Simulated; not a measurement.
# TmRu2Ge2, PBE: a self-consistent calculation at fixed positions

Program: an electronic-structure code (development build), plane waves with its own PAW datasets. The cell matches entry 1538033 of the Crystallography Open Database, at 1.016 times its volume per atom.

## Input

Lengths are in Å, energies in eV and positions fractional. Keys for the starting density, mixing and convergence are left out.

```yaml
crystal:
  lattice:
    - [0.0, 4.224948, 0.0]
    - [4.224948, 0.0, 0.0]
    - [2.112474, 2.112474, -4.925252]
  atoms:
    - { symbol: Tm, position: [0.0, 0.0, 0.0] }
    - { symbol: Ru, position: [0.75, 0.25, 0.5] }
    - { symbol: Ru, position: [0.25, 0.75, 0.5] }
    - { symbol: Ge, position: [0.375, 0.375, 0.25] }
    - { symbol: Ge, position: [0.625, 0.625, 0.75] }
kpoints:
  mp_grid: { grid: [5, 5, 4], shift: [0.0, 0.0, 0.0] }
magnetization:
  spin_polarized: false
scf:
  occupations: { method: fermi_dirac }
  lower_state_search: "off"
hamiltonian:
  pseudopotentials: { kind: paw }
  xc: pbe
basis:
  ecutwfc: 420
```

## Result

- Free energy: -33261.4823 eV per cell, -6652.2965 eV per atom (its zero depends on the PAW datasets)
- Energy extrapolated to zero smearing: -33261.2467 eV per cell
- Valence electrons: 83
- k-points at the start of the run: 33
- Spin: not polarised

Electrons near each atom are the smooth valence density's integral over a sphere (radii in Å: Tm 1.40, Ru 1.40, Ge 1.40). The spheres may overlap, only waves up to 11 Å⁻¹ are summed, and the values aren't ionic charges.

| Atom | Electrons |
|---|---|
| Tm 1 | 20.84 |
| Ru 2 | 15.39 |
| Ru 3 | 15.39 |
| Ge 4 | 13.52 |
| Ge 5 | 13.52 |

Long-wave Fourier components of the smooth valence density, as its integral over the cell times exp(-iG·r), in electrons:

| h k l | d, Å | Re | Im |
|---|---|---|---|
| 0 0 1 | 4.925 | -6.92 | 0.00 |
| 0 1 0 | 3.883 | 2.35 | 0.00 |
| 0 1 1 | 3.883 | 2.35 | 0.00 |
| 1 0 0 | 3.883 | 2.35 | 0.00 |
| 1 0 1 | 3.883 | 2.35 | 0.00 |
| 1 1 1 | 2.987 | 15.8 | 0.00 |
| 1 -1 0 | 2.987 | 15.8 | 0.00 |
| 0 1 2 | 2.593 | 26.9 | 0.00 |
| 0 1 -1 | 2.593 | 26.9 | 0.00 |
| 1 0 2 | 2.593 | 26.9 | 0.00 |
| 1 0 -1 | 2.593 | 26.9 | 0.00 |
| 1 1 0 | 2.554 | 30.6 | 0.00 |
| 1 1 2 | 2.554 | 30.6 | 0.00 |
| 1 -1 1 | 2.554 | 30.6 | 0.00 |

This state isn't known to be the ground state.
